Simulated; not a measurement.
# Ni2Cs2Br6, BLYP: a self-consistent calculation at fixed positions

Program: an electronic-structure code (development build), plane waves with its own PAW datasets. The cell is a known structure type with other elements put in, at an estimated volume. It was generated, and needn't be a real material.

## Input

Lengths are in Å, energies in eV and positions fractional. Keys for the starting density, mixing and convergence are left out.

```yaml
crystal:
  lattice:
    - [3.642816, 6.30954, 0.0]
    - [-3.642816, 6.30954, 0.0]
    - [0.0, 0.0, 6.223061]
  atoms:
    - { symbol: Ni, position: [0.0, 0.0, 0.0] }
    - { symbol: Ni, position: [0.0, 0.0, 0.5] }
    - { symbol: Cs, position: [0.3333, 0.3334, 0.75] }
    - { symbol: Cs, position: [0.6666, 0.6667, 0.25] }
    - { symbol: Br, position: [0.157, 0.686, 0.25] }
    - { symbol: Br, position: [0.314, 0.843, 0.75] }
    - { symbol: Br, position: [0.157, 0.157, 0.25] }
    - { symbol: Br, position: [0.843, 0.314, 0.75] }
    - { symbol: Br, position: [0.686, 0.157, 0.25] }
    - { symbol: Br, position: [0.843, 0.843, 0.75] }
kpoints:
  mp_grid: { grid: [3, 3, 3], shift: [0.0, 0.0, 0.0] }
magnetization:
  spin_polarized: false
scf:
  occupations: { method: cold, width: 0.0331 }
  lower_state_search: "off"
hamiltonian:
  pseudopotentials: { kind: paw }
  xc: blyp
basis:
  ecutwfc: 420
```

## Result

- Free energy: -39852.4060 eV per cell, -3985.2406 eV per atom (its zero depends on the PAW datasets)
- Energy extrapolated to zero smearing: -39852.4053 eV per cell
- Valence electrons: 96
- k-points at the start of the run: 8
- Spin: not polarised

Electrons near each atom are the smooth valence density's integral over a sphere (radii in Å: Ni 1.38, Cs 1.40, Br 1.40). The spheres may overlap, only waves up to 11 Å⁻¹ are summed, and the values aren't ionic charges.

| Atom | Electrons |
|---|---|
| Ni 1 | 17.44 |
| Ni 2 | 17.44 |
| Cs 3 | 6.67 |
| Cs 4 | 6.67 |
| Br 5 | 6.12 |
| Br 6 | 6.12 |
| Br 7 | 6.12 |
| Br 8 | 6.12 |
| Br 9 | 6.12 |
| Br 10 | 6.12 |

Long-wave Fourier components of the smooth valence density, as its integral over the cell times exp(-iG·r), in electrons:

| h k l | d, Å | Re | Im |
|---|---|---|---|
| 0 1 0 | 6.309 | 34.8 | 0.00 |
| 1 0 0 | 6.309 | 34.8 | 0.00 |
| 1 1 0 | 6.309 | 34.8 | 0.00 |
| 0 1 1 | 4.431 | 2.00 | 0.00 |
| 0 1 -1 | 4.431 | -2.00 | 0.00 |
| 1 0 1 | 4.431 | 2.00 | 0.00 |
| 1 0 -1 | 4.431 | -2.00 | 0.00 |
| 1 1 1 | 4.431 | -2.01 | 0.00 |
| 1 1 -1 | 4.431 | 2.01 | 0.00 |
| 1 -1 0 | 3.643 | 29.9 | 0.01 |
| 2 1 0 | 3.643 | 29.9 | 0.00 |
| 1 2 0 | 3.643 | 29.9 | 0.00 |
| 0 2 0 | 3.155 | 15.1 | 0.00 |
| 2 0 0 | 3.155 | 15.1 | 0.00 |

This state isn't known to be the ground state.
